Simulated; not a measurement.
# O6B2Sc2, r2SCAN: a self-consistent calculation at fixed positions

Program: an electronic-structure code (development build), plane waves with its own PAW datasets. The cell is strained, with displaced atoms. It was generated, and needn't be a real material.

## Input

Lengths are in Å, energies in eV and positions fractional. Keys for the starting density, mixing and convergence are left out.

```yaml
crystal:
  lattice:
    - [4.743106, -0.011293, -0.005831]
    - [-2.381333, 4.044897, -0.006972]
    - [-2.381061, 1.33983, 5.038018]
  atoms:
    - { symbol: O, position: [0.044926, 0.7465, 0.805928] }
    - { symbol: O, position: [0.218649, 0.464425, 0.714425] }
    - { symbol: O, position: [0.500175, 0.989873, 0.772088] }
    - { symbol: O, position: [0.050206, 0.264097, 0.223632] }
    - { symbol: O, position: [0.759006, 0.57853, 0.227562] }
    - { symbol: O, position: [0.450699, 0.936644, 0.20928] }
    - { symbol: B, position: [0.246131, 0.755075, 0.701012] }
    - { symbol: B, position: [0.729277, 0.283563, 0.227969] }
    - { symbol: Sc, position: [0.997301, 0.986251, 0.998838] }
    - { symbol: Sc, position: [0.525891, 0.518418, 0.493728] }
kpoints:
  mp_grid: { grid: [5, 5, 4], shift: [0.0, 0.0, 0.0] }
magnetization:
  spin_polarized: false
scf:
  occupations: { method: gaussian, width: 0.0437 }
  lower_state_search: "off"
hamiltonian:
  pseudopotentials: { kind: paw }
  xc: r2scan
basis:
  ecutwfc: 500
```

## Result

- Free energy: -8017.0778 eV per cell, -801.7078 eV per atom (its zero depends on the PAW datasets)
- Energy extrapolated to zero smearing: -8017.0778 eV per cell
- Valence electrons: 64
- k-points at the start of the run: 51
- Spin: not polarised

Electrons near each atom are the smooth valence density's integral over a sphere (radii in Å: O 0.95, B 1.15, Sc 1.40). The spheres may overlap, only waves up to 11 Å⁻¹ are summed, and the values aren't ionic charges.

| Atom | Electrons |
|---|---|
| O 1 | 6.03 |
| O 2 | 6.04 |
| O 3 | 6.12 |
| O 4 | 5.81 |
| O 5 | 6.06 |
| O 6 | 5.86 |
| B 7 | 7.13 |
| B 8 | 4.48 |
| Sc 9 | 10.27 |
| Sc 10 | 9.69 |

Long-wave Fourier components of the smooth valence density, as the integral over the cell of the density times exp(-iG·r), in electrons:

| h k l | d, Å | Re | Im |
|---|---|---|---|
| 0 0 1 | 5.038 | 4.27 | -0.41 |
| 1 -1 -1 | 3.956 | -1.41 | 2.37 |
| 1 0 0 | 3.936 | 1.13 | -3.33 |
| 0 1 0 | 3.907 | -0.42 | 5.26 |
| 1 -1 0 | 3.603 | 3.26 | 0.04 |
| 1 0 -1 | 3.598 | 3.62 | -0.37 |
| 0 1 1 | 3.555 | 8.82 | 2.31 |
| 1 -1 -2 | 2.778 | 14.7 | -2.42 |
| 1 0 1 | 2.767 | 20.8 | 0.74 |
| 0 1 -1 | 2.766 | 19.4 | 0.29 |
| 0 0 2 | 2.519 | -12.7 | -2.65 |
| 1 0 -2 | 2.435 | 1.12 | 2.29 |
| 1 -1 1 | 2.433 | -1.59 | -5.94 |
| 0 1 2 | 2.415 | -2.33 | 0.81 |

This state isn't known to be the ground state.
